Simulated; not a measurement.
# NaO3Fe2, r2SCAN: a self-consistent calculation at fixed positions

Program: an electronic-structure code (development build), plane waves with its own PAW datasets. The cell is strained, with displaced atoms. It was generated, and needn't be a real material.

## Input

Lengths are in Å, energies in eV and positions fractional. Keys for the starting density, mixing and convergence are left out.

```yaml
crystal:
  lattice:
    - [3.09909, -0.080569, 0.037879]
    - [-1.61932, 2.668903, -0.00838]
    - [0.096693, 0.031125, 7.476783]
  atoms:
    - { symbol: Na, position: [0.992847, 0.991982, 0.503124] }
    - { symbol: O, position: [0.327912, 0.655979, 0.66422] }
    - { symbol: O, position: [0.68282, 0.341943, 0.334314] }
    - { symbol: O, position: [0.054014, 0.037673, 0.992733] }
    - { symbol: Fe, position: [0.296676, 0.651034, 0.171982] }
    - { symbol: Fe, position: [0.672291, 0.328629, 0.831741] }
kpoints:
  mp_grid: { grid: [7, 7, 3], shift: [0.5, 0.0, 0.0] }
magnetization:
  spin_polarized: true
scf:
  occupations: { method: gaussian, width: 0.0108 }
hamiltonian:
  pseudopotentials: { kind: paw }
  xc: r2scan
basis:
  ecutwfc: 500
```

## Result

- Free energy: -12166.7574 eV per cell, -2027.7929 eV per atom (its zero depends on the PAW datasets)
- Energy extrapolated to zero smearing: -12166.7573 eV per cell
- Valence electrons: 59
- k-points at the start of the run: 74
- Spin: collinear
- Total spin moment of the cell: about 9.0 μB

Electrons near each atom are the smooth valence density's integral over a sphere (radii in Å: Na 1.40, O 0.95, Fe 1.40). The spheres may overlap, only waves up to 11 Å⁻¹ are summed, and the values aren't ionic charges. The spin moments are the program's own, from other spheres that don't overlap.

| Atom | Electrons | Spin moment, μB |
|---|---|---|
| Na 1 | 9.05 | 0.01 |
| O 2 | 5.69 | 0.38 |
| O 3 | 5.69 | 0.37 |
| O 4 | 5.74 | 0.33 |
| Fe 5 | 15.33 | 3.61 |
| Fe 6 | 15.39 | 3.67 |

Long-wave Fourier components of the smooth valence density, as its integral over the cell times exp(-iG·r), in electrons:

| h k l | d, Å | Re | Im |
|---|---|---|---|
| 0 0 1 | 7.475 | 5.66 | 0.24 |
| 0 0 2 | 3.737 | -6.01 | 0.42 |
| 1 -1 0 | 2.730 | -6.09 | -0.71 |
| 0 1 0 | 2.626 | -5.25 | -1.38 |
| 1 0 0 | 2.607 | -1.31 | -1.71 |
| 1 -1 1 | 2.579 | 2.68 | 0.26 |
| 1 -1 -1 | 2.550 | -14.5 | -1.97 |
| 0 0 3 | 2.492 | -14.5 | 1.71 |
| 0 1 1 | 2.485 | 4.02 | -0.46 |
| 1 0 1 | 2.482 | -14.4 | -3.23 |
| 0 1 -1 | 2.470 | -14.5 | -3.02 |
| 1 0 -1 | 2.442 | 5.61 | -0.30 |
| 1 -1 2 | 2.223 | 34.6 | -0.32 |
| 1 -1 -2 | 2.186 | -1.22 | -0.73 |

This state isn't known to be the ground state.
